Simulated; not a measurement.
# Te2P6, PBE: a self-consistent calculation at fixed positions

Program: an electronic-structure code (development build), plane waves with its own PAW datasets. The cell is a known structure type with other elements put in, at an estimated volume. It was generated, and needn't be a real material.

## Input

Lengths are in Å, energies in eV and positions fractional. Keys for the starting density, mixing and convergence are left out.

```yaml
crystal:
  lattice:
    - [0.0, -3.452805, 5.070521]
    - [2.816916, -1.996695, -5.070521]
    - [3.862736, 1.996695, 5.070521]
  atoms:
    - { symbol: Te, position: [0.0, 0.0, 0.0] }
    - { symbol: Te, position: [0.5, 0.5, 0.5] }
    - { symbol: P, position: [0.4, 0.9, 0.75] }
    - { symbol: P, position: [0.1, 0.25, 0.75] }
    - { symbol: P, position: [0.75, 0.6, 0.75] }
    - { symbol: P, position: [0.6, 0.1, 0.25] }
    - { symbol: P, position: [0.9, 0.75, 0.25] }
    - { symbol: P, position: [0.25, 0.4, 0.25] }
kpoints:
  mp_grid: { grid: [4, 4, 3], shift: [0.5, 0.5, 0.5] }
magnetization:
  spin_polarized: false
scf:
  occupations: { method: fermi_dirac }
  lower_state_search: "off"
hamiltonian:
  pseudopotentials: { kind: paw }
  xc: pbe
basis:
  ecutwfc: 420
```

## Result

- Free energy: -18481.9744 eV per cell, -2310.2468 eV per atom (its zero depends on the PAW datasets)
- Energy extrapolated to zero smearing: -18481.8633 eV per cell
- Valence electrons: 62
- k-points at the start of the run: 16
- Spin: not polarised

Electrons near each atom are the smooth valence density's integral over a sphere (radii in Å: Te 1.40, P 1.39). The spheres may overlap, only waves up to 11 Å⁻¹ are summed, and the values aren't ionic charges.

| Atom | Electrons |
|---|---|
| Te 1 | 14.51 |
| Te 2 | 14.51 |
| P 3 | 4.33 |
| P 4 | 4.33 |
| P 5 | 4.33 |
| P 6 | 4.33 |
| P 7 | 4.33 |
| P 8 | 4.33 |

Long-wave Fourier components of the smooth valence density, as its integral over the cell times exp(-iG·r), in electrons:

| h k l | d, Å | Re | Im |
|---|---|---|---|
| 0 1 -1 | 4.504 | 25.2 | 0.00 |
| 1 0 1 | 4.504 | 25.2 | 0.00 |
| 1 -1 0 | 4.504 | 25.2 | 0.00 |
| 1 -1 2 | 3.317 | 19.4 | 0.00 |
| 0 1 1 | 3.317 | 19.4 | 0.00 |
| 1 0 -1 | 3.317 | 19.4 | 0.00 |
| 1 1 0 | 3.067 | 13.7 | 0.00 |
| 2 -1 1 | 3.067 | 13.7 | 0.00 |
| 1 -2 1 | 3.067 | 13.7 | 0.00 |
| 0 0 2 | 2.832 | 8.76 | 0.00 |
| 1 1 -1 | 2.697 | -6.69 | 0.00 |
| 1 1 1 | 2.697 | 6.69 | 0.00 |
| 1 -2 2 | 2.697 | 6.71 | 0.00 |
| 2 -1 0 | 2.697 | 6.69 | 0.00 |

This state isn't known to be the ground state.
